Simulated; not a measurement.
# IrLa2In8, a composed functional: a self-consistent calculation at fixed positions

Program: an electronic-structure code (development build), plane waves with its own PAW datasets. The cell is strained, with displaced atoms. It was generated, and needn't be a real material.

## Input

Lengths are in Å, energies in eV and positions fractional. Keys for the starting density, mixing and convergence are left out.

```yaml
crystal:
  lattice:
    - [4.878674, -0.024795, -0.067319]
    - [-0.024795, 4.723555, 0.045263]
    - [-0.176123, 0.118419, 12.056702]
  atoms:
    - { symbol: Ir, position: [0.006111, 0.010556, 0.494963] }
    - { symbol: La, position: [0.007483, 0.989756, 0.803395] }
    - { symbol: La, position: [0.997083, 0.000568, 0.198449] }
    - { symbol: In, position: [0.499654, 0.012692, 0.997475] }
    - { symbol: In, position: [0.994677, 0.499301, 0.99892] }
    - { symbol: In, position: [0.006921, 0.481058, 0.62108] }
    - { symbol: In, position: [0.502578, 0.995241, 0.619221] }
    - { symbol: In, position: [0.992882, 0.505373, 0.382479] }
    - { symbol: In, position: [0.51044, 0.998784, 0.378488] }
    - { symbol: In, position: [0.508102, 0.514863, 0.801936] }
    - { symbol: In, position: [0.502747, 0.495047, 0.198412] }
kpoints:
  mp_grid: { grid: [4, 4, 2], shift: [0.5, 0.5, 0.0] }
magnetization:
  spin_polarized: false
scf:
  occupations: { method: fermi_dirac }
  lower_state_search: "off"
hamiltonian:
  pseudopotentials: { kind: paw }
  xc:
    exchange: { pbe: { weight: 1.0, kappa: 0.472, mu: 0.2102 } }
    correlation: pbe
basis:
  ecutwfc: 420
```

## Result

- Free energy: -69010.3696 eV per cell, -6273.6700 eV per atom (its zero depends on the PAW datasets)
- Energy extrapolated to zero smearing: -69010.2685 eV per cell
- Valence electrons: 143
- k-points at the start of the run: 16
- Spin: not polarised

Electrons near each atom are the smooth valence density's integral over a sphere (radii in Å: Ir 1.40, La 1.40, In 1.40). The spheres may overlap, only waves up to 11 Å⁻¹ are summed, and the values aren't ionic charges.

| Atom | Electrons |
|---|---|
| Ir 1 | 15.95 |
| La 2 | 8.28 |
| La 3 | 8.27 |
| In 4 | 11.43 |
| In 5 | 11.44 |
| In 6 | 11.55 |
| In 7 | 11.51 |
| In 8 | 11.58 |
| In 9 | 11.53 |
| In 10 | 11.46 |
| In 11 | 11.46 |

Long-wave Fourier components of the smooth valence density, as its integral over the cell times exp(-iG·r), in electrons:

| h k l | d, Å | Re | Im |
|---|---|---|---|
| 0 0 1 | 12.052 | -13.3 | -0.22 |
| 0 0 2 | 6.026 | 9.09 | 1.62 |
| 1 0 0 | 4.877 | 7.70 | 1.13 |
| 0 1 0 | 4.723 | 7.45 | -1.18 |
| 1 0 -1 | 4.566 | -16.6 | 0.65 |
| 1 0 1 | 4.477 | -14.4 | 0.10 |
| 0 1 1 | 4.426 | -16.0 | 0.17 |
| 0 1 -1 | 4.369 | -14.4 | 1.26 |
| 0 0 3 | 4.017 | 4.40 | -0.46 |
| 1 0 -2 | 3.844 | 19.1 | -1.17 |
| 0 1 2 | 3.752 | 15.3 | -1.26 |
| 1 0 2 | 3.740 | 16.6 | 0.15 |
| 0 1 -2 | 3.683 | 19.1 | -3.23 |
| 1 -1 0 | 3.410 | -12.6 | 0.61 |

This state isn't known to be the ground state.
